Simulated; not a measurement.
# Ni2Se4Hg, BLYP: a self-consistent calculation at fixed positions

Program: an electronic-structure code (development build), plane waves with its own PAW datasets. The cell is a known structure type with other elements put in, at an estimated volume. It was generated, and needn't be a real material.

## Input

Lengths are in Å, energies in eV and positions fractional. Keys for the starting density, mixing and convergence are left out.

```yaml
crystal:
  lattice:
    - [0.0, 5.564317, 0.0]
    - [5.564317, 0.0, 0.0]
    - [2.782159, 2.782159, -5.247886]
  atoms:
    - { symbol: Ni, position: [0.75, 0.25, 0.5], spin: 2, spin_axis: [0.42417, 0.42417, -0.8001] }
    - { symbol: Se, position: [0.375, 0.375, 0.75] }
    - { symbol: Se, position: [0.625, 0.125, 0.25] }
    - { symbol: Se, position: [0.875, 0.875, 0.75] }
    - { symbol: Se, position: [0.125, 0.625, 0.25] }
    - { symbol: Ni, position: [0.5, 0.5, 0.0], spin: -2, spin_axis: [0.42417, 0.42417, -0.8001] }
    - { symbol: Hg, position: [0.0, 0.0, 0.0] }
kpoints:
  mp_grid: { grid: [4, 4, 4], shift: [0.0, 0.0, 0.5] }
magnetization:
  noncollinear: true
  spin_orbit: false
scf:
  occupations: { method: cold, width: 0.0317 }
hamiltonian:
  pseudopotentials: { kind: paw }
  xc: blyp
basis:
  ecutwfc: 420
```

## Result

- Free energy: -47456.7586 eV per cell, -6779.5369 eV per atom (its zero depends on the PAW datasets)
- Energy extrapolated to zero smearing: -47456.7585 eV per cell
- Valence electrons: 120
- k-points at the start of the run: 12
- Spin: spinor wavefunctions
- Total spin moment of the cell: about (0.0, 0.0, 0.0) μB

Electrons near each atom are the smooth valence density's integral over a sphere (radii in Å: Ni 1.38, Se 1.40, Hg 1.40). The spheres may overlap, only waves up to 11 Å⁻¹ are summed, and the values aren't ionic charges. The spin moments are the program's own, under a smooth weight round each atom that overlaps its neighbours', so an atom can show some of a neighbour's spin and they needn't add up to the total.

| Atom | Electrons | Spin moment (x, y, z), μB |
|---|---|---|
| Ni 1 | 17.64 | 0.09, 0.09, -0.17 |
| Se 2 | 15.15 | 0.00, 0.00, 0.00 |
| Se 3 | 15.15 | 0.00, 0.00, 0.00 |
| Se 4 | 15.15 | 0.00, 0.00, 0.00 |
| Se 5 | 15.15 | 0.00, 0.00, 0.00 |
| Ni 6 | 17.64 | -0.09, -0.09, 0.17 |
| Hg 7 | 19.11 | 0.00, 0.00, 0.01 |

Long-wave Fourier components of the smooth valence density, as its integral over the cell times exp(-iG·r), in electrons:

| h k l | d, Å | Re | Im |
|---|---|---|---|
| 0 0 1 | 5.248 | 16.8 | 0.00 |
| 0 1 0 | 4.916 | 0.43 | -16.0 |
| 1 0 0 | 4.916 | 0.43 | 16.0 |
| 0 1 1 | 4.916 | 0.43 | 16.0 |
| 1 0 1 | 4.916 | 0.43 | -16.0 |
| 1 1 1 | 3.935 | 14.8 | 0.00 |
| 1 -1 0 | 3.935 | 14.8 | 0.00 |
| 1 1 0 | 3.148 | 40.7 | 44.8 |
| 1 -1 1 | 3.148 | 40.7 | 44.8 |
| 1 -1 -1 | 3.148 | 40.7 | -44.8 |
| 1 1 2 | 3.148 | 40.7 | -44.8 |
| 0 1 -1 | 2.962 | -1.16 | 13.4 |
| 1 0 -1 | 2.962 | -1.16 | -13.4 |
| 0 1 2 | 2.962 | -1.16 | -13.4 |

This state isn't known to be the ground state.
